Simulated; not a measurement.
# Li8Br8, PBE: a self-consistent calculation at fixed positions

Program: an electronic-structure code (development build), plane waves with its own PAW datasets. The cell is strained, with displaced atoms. It was generated, and needn't be a real material.

## Input

Lengths are in Å, energies in eV and positions fractional. Keys for the starting density, mixing and convergence are left out.

```yaml
crystal:
  lattice:
    - [9.733416, 0.04853, 0.007614]
    - [0.04854, 9.934212, -0.022168]
    - [0.003204, -0.009357, 4.224123]
  atoms:
    - { symbol: Li, position: [0.743237, 0.570297, 0.757641] }
    - { symbol: Li, position: [0.377845, 0.769623, 0.285311] }
    - { symbol: Li, position: [0.290132, 0.104397, 0.755952] }
    - { symbol: Li, position: [0.608884, 0.249522, 0.292209] }
    - { symbol: Li, position: [0.748186, 0.905909, 0.683352] }
    - { symbol: Li, position: [0.224512, 0.428825, 0.676094] }
    - { symbol: Li, position: [0.942405, 0.258573, 0.220292] }
    - { symbol: Li, position: [0.05252, 0.756199, 0.296419] }
    - { symbol: Br, position: [0.247117, 0.956318, 0.256318] }
    - { symbol: Br, position: [0.073861, 0.248272, 0.800198] }
    - { symbol: Br, position: [0.737176, 0.459574, 0.322699] }
    - { symbol: Br, position: [0.960342, 0.73736, 0.722756] }
    - { symbol: Br, position: [0.252495, 0.53837, 0.226751] }
    - { symbol: Br, position: [0.741347, 0.055319, 0.250584] }
    - { symbol: Br, position: [0.572743, 0.706904, 0.682754] }
    - { symbol: Br, position: [0.461013, 0.24024, 0.756334] }
kpoints:
  mp_grid: { grid: [2, 2, 4], shift: [0.0, 0.0, 0.5] }
magnetization:
  spin_polarized: false
scf:
  occupations: { method: fermi_dirac }
  lower_state_search: "off"
hamiltonian:
  pseudopotentials: { kind: paw }
  xc: pbe
basis:
  ecutwfc: 420
```

## Result

- Free energy: -23925.5771 eV per cell, -1495.3486 eV per atom (its zero depends on the PAW datasets)
- Energy extrapolated to zero smearing: -23925.5771 eV per cell
- Valence electrons: 80
- k-points at the start of the run: 8
- Spin: not polarised

Electrons near each atom are the smooth valence density's integral over a sphere (radii in Å: Li 1.40, Br 1.40). The spheres may overlap, only waves up to 11 Å⁻¹ are summed, and the values aren't ionic charges.

| Atom | Electrons |
|---|---|
| Li 1 | 3.32 |
| Li 2 | 2.76 |
| Li 3 | 3.01 |
| Li 4 | 2.93 |
| Li 5 | 2.66 |
| Li 6 | 2.95 |
| Li 7 | 2.75 |
| Li 8 | 3.09 |
| Br 9 | 6.16 |
| Br 10 | 6.19 |
| Br 11 | 6.19 |
| Br 12 | 6.21 |
| Br 13 | 6.16 |
| Br 14 | 6.15 |
| Br 15 | 6.17 |
| Br 16 | 6.18 |

Long-wave Fourier components of the smooth valence density, as its integral over the cell times exp(-iG·r), in electrons:

| h k l | d, Å | Re | Im |
|---|---|---|---|
| 0 1 0 | 9.934 | -2.26 | -0.96 |
| 1 0 0 | 9.733 | -0.32 | 0.00 |
| 1 1 0 | 6.987 | -1.61 | 0.43 |
| 1 -1 0 | 6.918 | 1.60 | -2.89 |
| 0 2 0 | 4.967 | -7.00 | -3.91 |
| 2 0 0 | 4.867 | -9.75 | -4.48 |
| 1 2 0 | 4.442 | -0.11 | 3.07 |
| 1 -2 0 | 4.407 | -3.70 | -2.75 |
| 2 1 0 | 4.387 | -1.67 | 2.53 |
| 2 -1 0 | 4.353 | 1.39 | 2.64 |
| 0 0 1 | 4.224 | -5.61 | -0.29 |
| 0 1 -1 | 3.893 | 1.40 | -2.41 |
| 0 1 1 | 3.881 | 1.80 | -6.17 |
| 1 0 1 | 3.877 | 1.88 | -4.03 |

This state isn't known to be the ground state.
